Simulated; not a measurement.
# Se2Zr2Cu2, PBE0: a self-consistent calculation at fixed positions

Program: an electronic-structure code (development build), plane waves with its own PAW datasets. The cell is a known structure type with other elements put in, then strained and with its atoms displaced. It was generated, and needn't be a real material.

## Input

Lengths are in Å, energies in eV and positions fractional. Keys for the starting density, mixing and convergence are left out.

```yaml
crystal:
  lattice:
    - [4.065094, -0.000155, 0.000218]
    - [-0.000155, 4.065816, -0.001275]
    - [0.000363, -0.002121, 6.762447]
  atoms:
    - { symbol: Se, position: [0.25018, 0.239012, 0.716696] }
    - { symbol: Se, position: [0.730134, 0.746941, 0.277457] }
    - { symbol: Zr, position: [0.217095, 0.303079, 0.154826] }
    - { symbol: Zr, position: [0.770357, 0.726539, 0.835475] }
    - { symbol: Cu, position: [0.767497, 0.218224, 0.500342], spin: 1.0 }
    - { symbol: Cu, position: [0.26123, 0.742222, 0.494772], spin: 1.0 }
kpoints:
  mp_grid: { grid: [5, 5, 3], shift: [0, 0, 0] }
magnetization:
  spin_polarized: true
scf:
  occupations: { method: fermi_dirac, width: 0.0375 }
hamiltonian:
  pseudopotentials: { kind: paw }
  xc: pbe0
basis:
  ecutwfc: 420
```

## Result

- Free energy: -32562.2430 eV per cell, -5427.0405 eV per atom (its zero depends on the PAW datasets)
- Energy extrapolated to zero smearing: -32562.2429 eV per cell
- Valence electrons: 94
- k-points at the start of the run: 38
- Spin: collinear
- Total spin moment of the cell: about 0.8 μB

Electrons near each atom are the smooth valence density's integral over a sphere (radii in Å: Se 1.40, Zr 1.40, Cu 1.40). The spheres may overlap, only waves up to 11 Å⁻¹ are summed, and the values aren't ionic charges. The spin moments are the program's own, from other spheres that don't overlap.

| Atom | Electrons | Spin moment, μB |
|---|---|---|
| Se 1 | 15.18 | 0.01 |
| Se 2 | 15.20 | 0.01 |
| Zr 3 | 9.86 | 0.31 |
| Zr 4 | 9.84 | 0.07 |
| Cu 5 | 18.70 | 0.04 |
| Cu 6 | 18.70 | 0.03 |

Long-wave Fourier components of the smooth valence density, as its integral over the cell times exp(-iG·r), in electrons:

| h k l | d, Å | Re | Im |
|---|---|---|---|
| 0 0 1 | 6.762 | -30.3 | -0.32 |
| 0 1 0 | 4.066 | -0.75 | 0.71 |
| 1 0 0 | 4.065 | 1.72 | -0.03 |
| 0 1 -1 | 3.486 | -16.9 | -2.11 |
| 1 0 1 | 3.484 | 12.2 | 1.25 |
| 1 0 -1 | 3.484 | -10.3 | -0.88 |
| 0 1 1 | 3.483 | 8.29 | 2.03 |
| 0 0 2 | 3.381 | 3.76 | -0.20 |
| 1 -1 0 | 2.875 | 3.13 | 7.83 |
| 1 1 0 | 2.875 | -3.43 | -0.64 |
| 1 -1 1 | 2.646 | 32.8 | -4.16 |
| 1 1 -1 | 2.646 | -28.8 | 0.40 |
| 1 -1 -1 | 2.645 | 22.6 | -6.13 |
| 1 1 1 | 2.645 | -29.1 | -0.87 |

This state isn't known to be the ground state.
